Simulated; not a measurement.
# Pt4Zr4Ge4, PBE: a self-consistent calculation at fixed positions

Program: an electronic-structure code (development build), plane waves with its own PAW datasets. The cell is strained, with displaced atoms. It was generated, and needn't be a real material.

## Input

Lengths are in Å, energies in eV and positions fractional. Keys for the starting density, mixing and convergence are left out.

```yaml
crystal:
  lattice:
    - [6.419501, -0.00322, -0.037621]
    - [-0.001923, 3.841311, -0.007496]
    - [-0.04331, -0.014453, 7.442473]
  atoms:
    - { symbol: Pt, position: [0.156316, 0.27241, 0.071846] }
    - { symbol: Pt, position: [0.339902, 0.756293, 0.57284] }
    - { symbol: Pt, position: [0.630491, 0.283424, 0.434305] }
    - { symbol: Pt, position: [0.863586, 0.766285, 0.935153] }
    - { symbol: Zr, position: [0.013731, 0.231364, 0.685274] }
    - { symbol: Zr, position: [0.472186, 0.740595, 0.17124] }
    - { symbol: Zr, position: [0.532318, 0.283689, 0.81032] }
    - { symbol: Zr, position: [0.969351, 0.748012, 0.323373] }
    - { symbol: Ge, position: [0.244867, 0.271846, 0.386208] }
    - { symbol: Ge, position: [0.249412, 0.737997, 0.864985] }
    - { symbol: Ge, position: [0.763361, 0.233068, 0.106955] }
    - { symbol: Ge, position: [0.761231, 0.728472, 0.613709] }
kpoints:
  mp_grid: { grid: [3, 5, 3], shift: [0.0, 0.0, 0.5] }
magnetization:
  spin_polarized: false
scf:
  occupations: { method: fermi_dirac }
  lower_state_search: "off"
hamiltonian:
  pseudopotentials: { kind: paw }
  xc: pbe
basis:
  ecutwfc: 420
```

## Result

- Free energy: -84015.8486 eV per cell, -7001.3207 eV per atom (its zero depends on the PAW datasets)
- Energy extrapolated to zero smearing: -84015.8074 eV per cell
- Valence electrons: 176
- k-points at the start of the run: 23
- Spin: not polarised

Electrons near each atom are the smooth valence density's integral over a sphere (radii in Å: Pt 1.40, Zr 1.40, Ge 1.40). The spheres may overlap, only waves up to 11 Å⁻¹ are summed, and the values aren't ionic charges.

| Atom | Electrons |
|---|---|
| Pt 1 | 17.36 |
| Pt 2 | 17.48 |
| Pt 3 | 17.39 |
| Pt 4 | 17.46 |
| Zr 5 | 10.39 |
| Zr 6 | 10.22 |
| Zr 7 | 10.32 |
| Zr 8 | 10.30 |
| Ge 9 | 13.85 |
| Ge 10 | 13.92 |
| Ge 11 | 13.79 |
| Ge 12 | 13.87 |

Long-wave Fourier components of the smooth valence density, as the integral over the cell of the density times exp(-iG·r), in electrons:

| h k l | d, Å | Re | Im |
|---|---|---|---|
| 0 0 1 | 7.442 | -0.75 | 2.44 |
| 1 0 0 | 6.419 | 2.44 | -1.76 |
| 1 0 -1 | 4.889 | 17.4 | 0.95 |
| 1 0 1 | 4.833 | 17.3 | 1.81 |
| 0 1 0 | 3.841 | -6.65 | 0.55 |
| 0 0 2 | 3.721 | 18.5 | -1.91 |
| 0 1 -1 | 3.419 | 26.2 | -1.62 |
| 0 1 1 | 3.408 | -20.3 | 0.50 |
| 1 -1 0 | 3.298 | 3.19 | -0.45 |
| 1 1 0 | 3.295 | 4.26 | 3.82 |
| 1 0 -2 | 3.236 | -8.44 | 2.95 |
| 2 0 0 | 3.210 | -27.6 | 3.03 |
| 1 0 2 | 3.203 | 8.90 | 2.38 |
| 1 1 -1 | 3.023 | -2.68 | -2.18 |

This state isn't known to be the ground state.
